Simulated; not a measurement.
# Ge2Mg4Os, a composed functional: a self-consistent calculation at fixed positions

Program: an electronic-structure code (development build), plane waves with its own PAW datasets. The cell is a crystal's, with a point defect. It was generated, and needn't be a real material.

## Input

Lengths are in Å, energies in eV and positions fractional. Keys for the starting density, mixing and convergence are left out.

```yaml
crystal:
  lattice:
    - [-3.227464, -0.057406, 3.310397]
    - [3.252095, 0.097883, 3.335028]
    - [0.15529, 6.740521, 0.040477]
  atoms:
    - { symbol: Ge, position: [0.977239, 0.024161, 0.986078] }
    - { symbol: Ge, position: [0.474144, 0.489983, 0.49627] }
    - { symbol: Mg, position: [0.000631, 0.530613, 0.26455] }
    - { symbol: Mg, position: [0.497707, 0.031476, 0.734843] }
    - { symbol: Mg, position: [0.992292, 0.505651, 0.746063] }
    - { symbol: Mg, position: [0.505413, 0.998781, 0.242041] }
    - { symbol: Os, position: [0.934763, 0.962542, 0.517442] }
kpoints:
  mp_grid: { grid: [4, 4, 3], shift: [0.0, 0.0, 0.0] }
magnetization:
  spin_polarized: false
scf:
  occupations: { method: tetrahedron }
  lower_state_search: "off"
hamiltonian:
  pseudopotentials: { kind: paw }
  xc: { exchange: r2scan, correlation: pbe }
basis:
  ecutwfc: 500
```

## Result

- Free energy: -27704.5082 eV per cell, -3957.7869 eV per atom (its zero depends on the PAW datasets)
- Valence electrons: 84
- k-points at the start of the run: 26
- Spin: not polarised

Electrons near each atom are the smooth valence density's integral over a sphere (radii in Å: Ge 1.40, Mg 1.40, Os 1.40). The spheres may overlap, only waves up to 11 Å⁻¹ are summed, and the values aren't ionic charges.

| Atom | Electrons |
|---|---|
| Ge 1 | 12.92 |
| Ge 2 | 12.92 |
| Mg 3 | 8.92 |
| Mg 4 | 9.06 |
| Mg 5 | 8.99 |
| Mg 6 | 8.87 |
| Os 7 | 14.76 |

Long-wave Fourier components of the smooth valence density, as its integral over the cell times exp(-iG·r), in electrons:

| h k l | d, Å | Re | Im |
|---|---|---|---|
| 0 0 1 | 6.734 | -15.7 | 2.41 |
| 0 1 0 | 4.654 | 12.2 | 0.75 |
| 1 0 0 | 4.621 | 11.6 | 5.38 |
| 0 1 1 | 3.906 | 14.2 | -1.58 |
| 1 0 -1 | 3.856 | 11.6 | -3.55 |
| 1 0 1 | 3.766 | 10.1 | 1.26 |
| 0 1 -1 | 3.755 | 8.78 | -5.63 |
| 0 0 2 | 3.367 | 1.11 | -1.13 |
| 1 1 0 | 3.322 | -0.97 | 11.4 |
| 1 -1 0 | 3.237 | 0.63 | 2.47 |
| 1 1 1 | 2.994 | -5.95 | -6.72 |
| 1 -1 -1 | 2.973 | -8.81 | -1.01 |
| 1 1 -1 | 2.966 | -5.56 | -9.35 |
| 1 -1 1 | 2.865 | -7.11 | 2.09 |

This state isn't known to be the ground state.
